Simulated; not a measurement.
# S4Na3KMn2, PBEsol: a self-consistent calculation at fixed positions

Program: an electronic-structure code (development build), plane waves with its own PAW datasets. The cell is a crystal's, with a point defect. It was generated, and needn't be a real material.

## Input

Lengths are in Å, energies in eV and positions fractional. Keys for the starting density, mixing and convergence are left out.

```yaml
crystal:
  lattice:
    - [0.072489, -0.169167, 5.557096]
    - [6.546607, -0.021816, 0.081978]
    - [3.216925, 6.047048, -2.914116]
  atoms:
    - { symbol: S, position: [0.902124, 0.294242, 0.798629] }
    - { symbol: S, position: [0.102961, 0.71718, 0.194787] }
    - { symbol: S, position: [0.609341, 0.083894, 0.207653] }
    - { symbol: S, position: [0.39997, 0.916417, 0.791038] }
    - { symbol: Na, position: [0.152328, 0.199464, 0.289784] }
    - { symbol: Na, position: [0.85526, 0.805559, 0.699957] }
    - { symbol: K, position: [0.349179, 0.491485, 0.699933] }
    - { symbol: Na, position: [0.648273, 0.508297, 0.297604] }
    - { symbol: Mn, position: [0.253336, 0.000341, 0.003748] }
    - { symbol: Mn, position: [0.759522, 0.995984, 0.010848] }
kpoints:
  mp_grid: { grid: [4, 3, 3], shift: [0.5, 0.5, 0.0] }
magnetization:
  spin_polarized: false
scf:
  occupations: { method: fermi_dirac }
  lower_state_search: "off"
hamiltonian:
  pseudopotentials: { kind: paw }
  xc: pbesol
total_charge: -1
basis:
  ecutwfc: 420
```

## Result

- Free energy: -17221.1169 eV per cell, -1722.1117 eV per atom (its zero depends on the PAW datasets)
- Energy extrapolated to zero smearing: -17220.9861 eV per cell
- Valence electrons: 91
- k-points at the start of the run: 18
- Spin: not polarised

Electrons near each atom are the smooth valence density's integral over a sphere (radii in Å: S 1.32, Na 1.40, K 1.40, Mn 1.40). The spheres may overlap, only waves up to 11 Å⁻¹ are summed, and the values aren't ionic charges.

| Atom | Electrons |
|---|---|
| S 1 | 5.50 |
| S 2 | 5.59 |
| S 3 | 5.52 |
| S 4 | 5.45 |
| Na 5 | 8.27 |
| Na 6 | 8.25 |
| K 7 | 7.94 |
| Na 8 | 8.26 |
| Mn 9 | 15.15 |
| Mn 10 | 15.19 |

Long-wave Fourier components of the smooth valence density, as its integral over the cell times exp(-iG·r), in electrons:

| h k l | d, Å | Re | Im |
|---|---|---|---|
| 0 0 1 | 5.965 | 23.7 | -1.90 |
| 0 1 0 | 5.752 | 22.9 | 0.29 |
| 0 1 1 | 5.725 | 21.9 | -0.67 |
| 1 0 -1 | 5.150 | 0.79 | -1.16 |
| 1 0 0 | 4.920 | 1.20 | 0.42 |
| 1 1 0 | 4.286 | -0.61 | -0.54 |
| 1 -1 -1 | 4.180 | -0.55 | 1.32 |
| 1 1 -1 | 3.566 | 9.19 | 0.62 |
| 1 -1 -2 | 3.492 | -9.62 | 0.77 |
| 0 1 -1 | 3.407 | 34.8 | -0.20 |
| 1 1 1 | 3.401 | -8.78 | -0.89 |
| 0 1 2 | 3.390 | 33.7 | -2.38 |
| 1 -1 0 | 3.358 | 10.8 | -1.06 |
| 1 0 -2 | 3.328 | -1.02 | 0.58 |

This state isn't known to be the ground state.
